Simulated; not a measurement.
# PdSb4, LDA: a self-consistent calculation at fixed positions

Program: an electronic-structure code (development build), plane waves with its own PAW datasets. The cell is a known structure type with other elements put in, then strained and with its atoms displaced. It was generated, and needn't be a real material.

## Input

Lengths are in Å, energies in eV and positions fractional. Keys for the starting density, mixing and convergence are left out.

```yaml
crystal:
  lattice:
    - [-3.03207, 3.134849, 3.1632]
    - [3.005697, -3.193305, 3.195282]
    - [3.027316, 3.188551, -3.221655]
  atoms:
    - { symbol: Pd, position: [0.993766, 0.984665, 0.023864] }
    - { symbol: Sb, position: [0.509154, 0.531037, 0.531335] }
    - { symbol: Sb, position: [0.483, 0.991781, 0.989795] }
    - { symbol: Sb, position: [0.976176, 0.993818, 0.485344] }
    - { symbol: Sb, position: [0.989126, 0.493337, 0.011083] }
kpoints:
  mp_grid: { grid: [4, 4, 4], shift: [0.0, 0.0, 0.5] }
magnetization:
  spin_polarized: false
scf:
  occupations: { method: fermi_dirac }
  lower_state_search: "off"
hamiltonian:
  pseudopotentials: { kind: paw }
  xc: lda
basis:
  ecutwfc: 420
```

## Result

- Free energy: -32187.2653 eV per cell, -6437.4531 eV per atom (its zero depends on the PAW datasets)
- Energy extrapolated to zero smearing: -32187.2266 eV per cell
- Valence electrons: 78
- k-points at the start of the run: 32
- Spin: not polarised

Electrons near each atom are the smooth valence density's integral over a sphere (radii in Å: Pd 1.40, Sb 1.40). The spheres may overlap, only waves up to 11 Å⁻¹ are summed, and the values aren't ionic charges.

| Atom | Electrons |
|---|---|
| Pd 1 | 17.70 |
| Sb 2 | 13.19 |
| Sb 3 | 13.17 |
| Sb 4 | 13.17 |
| Sb 5 | 13.16 |

Long-wave Fourier components of the smooth valence density, as its integral over the cell times exp(-iG·r), in electrons:

| h k l | d, Å | Re | Im |
|---|---|---|---|
| 0 1 -1 | 4.525 | 14.3 | 2.79 |
| 1 0 0 | 4.442 | 14.5 | 2.49 |
| 1 0 -1 | 4.395 | 14.1 | 4.73 |
| 1 -1 0 | 4.368 | 14.3 | 1.05 |
| 0 0 1 | 4.361 | 14.5 | -1.05 |
| 0 1 0 | 4.358 | 14.6 | 4.14 |
| 1 1 -1 | 3.179 | -25.2 | 0.55 |
| 1 -1 1 | 3.161 | -24.7 | -4.51 |
| 1 -1 -1 | 3.016 | -23.4 | -2.78 |
| 1 1 -2 | 2.592 | 9.44 | 3.35 |
| 0 1 -2 | 2.580 | 9.57 | -0.68 |
| 0 2 -1 | 2.578 | 9.63 | 6.56 |
| 1 -2 1 | 2.576 | 9.72 | -4.44 |
| 2 0 -1 | 2.562 | 9.79 | 2.82 |

This state isn't known to be the ground state.
